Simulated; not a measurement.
# HfC, PBE: a self-consistent calculation at fixed positions

Program: an electronic-structure code (development build), plane waves with its own PAW datasets. The cell matches entry 9008641 of the Crystallography Open Database, at 1.008 times its volume per atom.

## Input

Lengths are in Å, energies in eV and positions fractional. Keys for the starting density, mixing and convergence are left out.

```yaml
crystal:
  lattice:
    - [0.0, 2.23447889, 2.23447889]
    - [2.23447889, 0.0, 2.23447889]
    - [2.23447889, 2.23447889, 0.0]
  atoms:
    - { symbol: Hf, position: [0.0, 0.0, 0.0] }
    - { symbol: C, position: [0.5, 0.5, 0.5] }
kpoints:
  mp_grid: { grid: [7, 7, 7], shift: [0.0, 0.0, 0.0] }
magnetization:
  spin_polarized: false
scf:
  occupations: { method: fermi_dirac, width: 0.0676 }
  lower_state_search: "off"
hamiltonian:
  pseudopotentials: { kind: paw }
  xc: pbe
basis:
  ecutwfc: 420
```

## Result

- Free energy: -15973.8507 eV per cell, -7986.9253 eV per atom (its zero depends on the PAW datasets)
- Energy extrapolated to zero smearing: -15973.8479 eV per cell
- Valence electrons: 30
- k-points at the start of the run: 20
- Spin: not polarised

Electrons near each atom are the smooth valence density's integral over a sphere (radii in Å: Hf 1.40, C 1.06). The spheres may overlap, only waves up to 11 Å⁻¹ are summed, and the values aren't ionic charges.

| Atom | Electrons |
|---|---|
| Hf 1 | 24.65 |
| C 2 | 4.09 |

Long-wave Fourier components of the smooth valence density, as its integral over the cell times exp(-iG·r), in electrons:

| h k l | d, Å | Re | Im |
|---|---|---|---|
| 0 0 1 | 2.580 | 13.6 | 0.00 |
| 0 1 0 | 2.580 | 13.6 | 0.00 |
| 1 0 0 | 2.580 | 13.6 | 0.00 |
| 1 1 1 | 2.580 | 13.6 | 0.00 |
| 0 1 1 | 2.235 | 15.3 | 0.00 |
| 1 0 1 | 2.235 | 15.3 | 0.00 |
| 1 1 0 | 2.235 | 15.3 | 0.00 |
| 1 2 1 | 1.580 | 9.17 | 0.00 |
| 2 1 1 | 1.580 | 9.17 | 0.00 |
| 0 1 -1 | 1.580 | 9.17 | 0.00 |
| 1 0 -1 | 1.580 | 9.17 | 0.00 |
| 1 1 2 | 1.580 | 9.17 | 0.00 |
| 1 -1 0 | 1.580 | 9.17 | 0.00 |
| 0 1 2 | 1.347 | 5.96 | 0.00 |

This state isn't known to be the ground state.
